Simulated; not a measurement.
# Zr2Cr4, PBE: a self-consistent calculation at fixed positions

Program: an electronic-structure code (development build), plane waves with its own PAW datasets. The cell is strained, with displaced atoms. It was generated, and needn't be a real material.

## Input

Lengths are in Å, energies in eV and positions fractional. Keys for the starting density, mixing and convergence are left out.

```yaml
crystal:
  lattice:
    - [-0.035547, 3.624658, 3.613055]
    - [3.642343, -0.011262, 3.58877]
    - [3.567765, 3.525795, 0.063316]
  atoms:
    - { symbol: Zr, position: [0.014844, 0.986943, 0.003851] }
    - { symbol: Zr, position: [0.251466, 0.248948, 0.260097] }
    - { symbol: Cr, position: [0.642783, 0.61115, 0.627834] }
    - { symbol: Cr, position: [0.119166, 0.600646, 0.632253] }
    - { symbol: Cr, position: [0.619336, 0.639842, 0.116175] }
    - { symbol: Cr, position: [0.634902, 0.120587, 0.605756] }
kpoints:
  mp_grid: { grid: [4, 4, 5], shift: [0.0, 0.5, 0.5] }
magnetization:
  spin_polarized: false
scf:
  occupations: { method: fermi_dirac }
  lower_state_search: "off"
hamiltonian:
  pseudopotentials: { kind: paw }
  xc: pbe
basis:
  ecutwfc: 420
```

## Result

- Free energy: -21878.6905 eV per cell, -3646.4484 eV per atom (its zero depends on the PAW datasets)
- Energy extrapolated to zero smearing: -21878.6103 eV per cell
- Valence electrons: 80
- k-points at the start of the run: 40
- Spin: not polarised

Electrons near each atom are the smooth valence density's integral over a sphere (radii in Å: Zr 1.40, Cr 1.40). The spheres may overlap, only waves up to 11 Å⁻¹ are summed, and the values aren't ionic charges.

| Atom | Electrons |
|---|---|
| Zr 1 | 10.16 |
| Zr 2 | 10.14 |
| Cr 3 | 13.71 |
| Cr 4 | 13.70 |
| Cr 5 | 13.72 |
| Cr 6 | 13.68 |

Long-wave Fourier components of the smooth valence density, as the integral over the cell of the density times exp(-iG·r), in electrons:

| h k l | d, Å | Re | Im |
|---|---|---|---|
| 1 0 0 | 4.207 | -6.43 | 8.35 |
| 0 1 0 | 4.168 | -8.53 | 7.34 |
| 1 1 1 | 4.152 | -4.98 | -10.1 |
| 0 0 1 | 4.055 | -8.22 | 7.50 |
| 0 1 1 | 3.621 | 0.71 | 0.79 |
| 1 0 1 | 3.579 | -1.64 | -0.26 |
| 1 1 0 | 3.568 | -2.49 | -0.23 |
| 1 -1 0 | 2.586 | 9.52 | 0.20 |
| 2 1 1 | 2.559 | 9.75 | -0.71 |
| 1 2 1 | 2.556 | 9.21 | 0.29 |
| 1 0 -1 | 2.527 | 9.24 | -2.85 |
| 1 1 2 | 2.507 | 9.05 | 1.67 |
| 0 1 -1 | 2.496 | 9.10 | 5.22 |
| 0 2 1 | 2.199 | 10.2 | 17.9 |

This state isn't known to be the ground state. Spin polarisation was switched off, and a magnetic state may lie much lower.
